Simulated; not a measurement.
# LuRu2Si2, a composed functional: a self-consistent calculation at fixed positions

Program: an electronic-structure code (development build), plane waves with its own PAW datasets. The cell matches entry 1521571 of the Crystallography Open Database, at 1.003 times its volume per atom.

## Input

Lengths are in Å, energies in eV and positions fractional. Keys for the starting density, mixing and convergence are left out.

```yaml
crystal:
  lattice:
    - [0.0, 4.134615, 0.0]
    - [4.134615, 0.0, 0.0]
    - [2.067308, 2.067308, -4.709618]
  atoms:
    - { symbol: Lu, position: [0.0, 0.0, 0.0] }
    - { symbol: Ru, position: [0.75, 0.25, 0.5] }
    - { symbol: Ru, position: [0.25, 0.75, 0.5] }
    - { symbol: Si, position: [0.278, 0.278, 0.444] }
    - { symbol: Si, position: [0.722, 0.722, 0.556] }
kpoints:
  mp_grid: { grid: [3, 3, 3], shift: [0, 0, 0] }
magnetization:
  spin_polarized: false
scf:
  occupations: { method: fermi_dirac }
hamiltonian:
  pseudopotentials: { kind: paw }
  xc:
    exchange: pbe
    correlation: pbe
    exx: { coeff: 0.385, omega: 0.334 }
basis:
  ecutwfc: 420
```

## Result

The hybrid ran on the mesh above. Its free energy and density were then corrected to a 5×5×4 mesh, by adding the change that a PBE run showed between the two meshes.

- Free energy: -27765.4145 eV per cell, -5553.0829 eV per atom (its zero depends on the PAW datasets)
- Valence electrons: 65
- k-points at the start of the run: 6
- Spin: not polarised

Electrons near each atom are the smooth valence density's integral over a sphere (radii in Å: Lu 1.40, Ru 1.40, Si 1.40). The spheres may overlap, only waves up to 11 Å⁻¹ are summed, and the values aren't ionic charges.

| Atom | Electrons |
|---|---|
| Lu 1 | 22.86 |
| Ru 2 | 16.43 |
| Ru 3 | 16.43 |
| Si 4 | 5.55 |
| Si 5 | 5.55 |

Long-wave Fourier components of the smooth valence density, as its integral over the cell times exp(-iG·r), in electrons:

| h k l | d, Å | Re | Im |
|---|---|---|---|
| 0 0 1 | 4.710 | -9.54 | 0.00 |
| 0 1 1 | 3.786 | 18.7 | 0.00 |
| 1 0 1 | 3.786 | 18.7 | 0.00 |
| 0 1 0 | 3.786 | 18.7 | 0.00 |
| 1 0 0 | 3.786 | 18.7 | 0.00 |
| 1 1 1 | 2.924 | -0.25 | 0.00 |
| 1 -1 0 | 2.924 | -0.24 | 0.00 |
| 0 1 2 | 2.501 | 15.6 | 0.00 |
| 0 1 -1 | 2.501 | 15.6 | 0.00 |
| 1 0 2 | 2.501 | 15.6 | 0.00 |
| 1 0 -1 | 2.501 | 15.6 | 0.00 |
| 1 -1 1 | 2.484 | 30.1 | 0.00 |
| 1 -1 -1 | 2.484 | 30.1 | 0.00 |
| 1 1 0 | 2.484 | 30.1 | 0.00 |

This state isn't known to be the ground state.
